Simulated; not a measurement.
# Cs3Li8Ag4Al4, a composed functional: a self-consistent calculation at fixed positions

Program: an electronic-structure code (development build), plane waves with its own PAW datasets. The cell is a stack of two films. It was generated, and needn't be a real material.

## Input

Lengths are in Å, energies in eV and positions fractional. Keys for the starting density, mixing and convergence are left out.

```yaml
crystal:
  lattice:
    - [4.57663, -0.003472, -0.017742]
    - [-2.291322, 3.920438, -0.003127]
    - [-0.103149, -0.080543, 26.471167]
  atoms:
    - { symbol: Cs, position: [0.355878, 0.171331, 0.07458] }
    - { symbol: Cs, position: [0.707055, 0.826948, 0.219657] }
    - { symbol: Cs, position: [0.026494, 0.484355, 0.356818] }
    - { symbol: Li, position: [0.701173, 0.965939, 0.502654] }
    - { symbol: Li, position: [0.423264, 0.333567, 0.640005] }
    - { symbol: Li, position: [0.04863, 0.664616, 0.774251] }
    - { symbol: Li, position: [0.712835, 0.961878, 0.910198] }
    - { symbol: Ag, position: [0.378496, 0.332756, 0.536573] }
    - { symbol: Ag, position: [0.061198, 0.676643, 0.676032] }
    - { symbol: Ag, position: [0.751122, 0.996778, 0.809638] }
    - { symbol: Ag, position: [0.403492, 0.329602, 0.948889] }
    - { symbol: Al, position: [0.098133, 0.665442, 0.563984] }
    - { symbol: Al, position: [0.734639, 0.969454, 0.711686] }
    - { symbol: Al, position: [0.369541, 0.331359, 0.842449] }
    - { symbol: Al, position: [0.063571, 0.677639, 0.987875] }
    - { symbol: Li, position: [0.056949, 0.66604, 0.4639] }
    - { symbol: Li, position: [0.736418, 0.011909, 0.604429] }
    - { symbol: Li, position: [0.386126, 0.313383, 0.742528] }
    - { symbol: Li, position: [0.062322, 0.640226, 0.881822] }
kpoints:
  mp_grid: { grid: [5, 5, 1], shift: [0.0, 0.5, 0.0] }
magnetization:
  spin_polarized: false
scf:
  occupations: { method: fermi_dirac }
  lower_state_search: "off"
hamiltonian:
  pseudopotentials: { kind: paw }
  xc: { exchange: rpbe, correlation: vwn5 }
basis:
  ecutwfc: 420
```

## Result

- Free energy: -51722.0086 eV per cell, -2722.2110 eV per atom (its zero depends on the PAW datasets)
- Energy extrapolated to zero smearing: -51721.8467 eV per cell
- Valence electrons: 139
- k-points at the start of the run: 13
- Spin: not polarised

Electrons near each atom are the smooth valence density's integral over a sphere (radii in Å: Cs 1.40, Li 1.40, Ag 1.40, Al 1.40). The spheres may overlap, only waves up to 11 Å⁻¹ are summed, and the values aren't ionic charges.

| Atom | Electrons |
|---|---|
| Cs 1 | 6.74 |
| Cs 2 | 6.70 |
| Cs 3 | 6.71 |
| Li 4 | 2.67 |
| Li 5 | 2.69 |
| Li 6 | 2.78 |
| Li 7 | 2.69 |
| Ag 8 | 18.14 |
| Ag 9 | 18.14 |
| Ag 10 | 18.21 |
| Ag 11 | 18.12 |
| Al 12 | 2.02 |
| Al 13 | 2.04 |
| Al 14 | 2.00 |
| Al 15 | 1.91 |
| Li 16 | 2.53 |
| Li 17 | 2.67 |
| Li 18 | 2.77 |
| Li 19 | 2.69 |

Long-wave Fourier components of the smooth valence density, as its integral over the cell times exp(-iG·r), in electrons:

| h k l | d, Å | Re | Im |
|---|---|---|---|
| 0 0 1 | 26.470 | -1.92 | 44.9 |
| 0 0 2 | 13.235 | 4.81 | 0.26 |
| 0 0 3 | 8.823 | -1.60 | 14.4 |
| 0 0 4 | 6.617 | 10.5 | -1.04 |
| 0 0 5 | 5.294 | -4.01 | 13.4 |
| 0 0 6 | 4.412 | 15.6 | -2.61 |
| 1 -1 0 | 3.955 | 15.0 | -5.71 |
| 1 0 0 | 3.949 | -6.40 | -8.73 |
| 0 1 0 | 3.919 | -6.18 | -9.28 |
| 1 -1 -1 | 3.913 | 8.07 | 3.68 |
| 1 0 -1 | 3.912 | -10.2 | 1.93 |
| 1 -1 1 | 3.909 | 9.17 | 0.54 |
| 1 0 1 | 3.901 | -12.6 | 10.4 |
| 0 1 -1 | 3.880 | 14.4 | -11.3 |

This state isn't known to be the ground state.
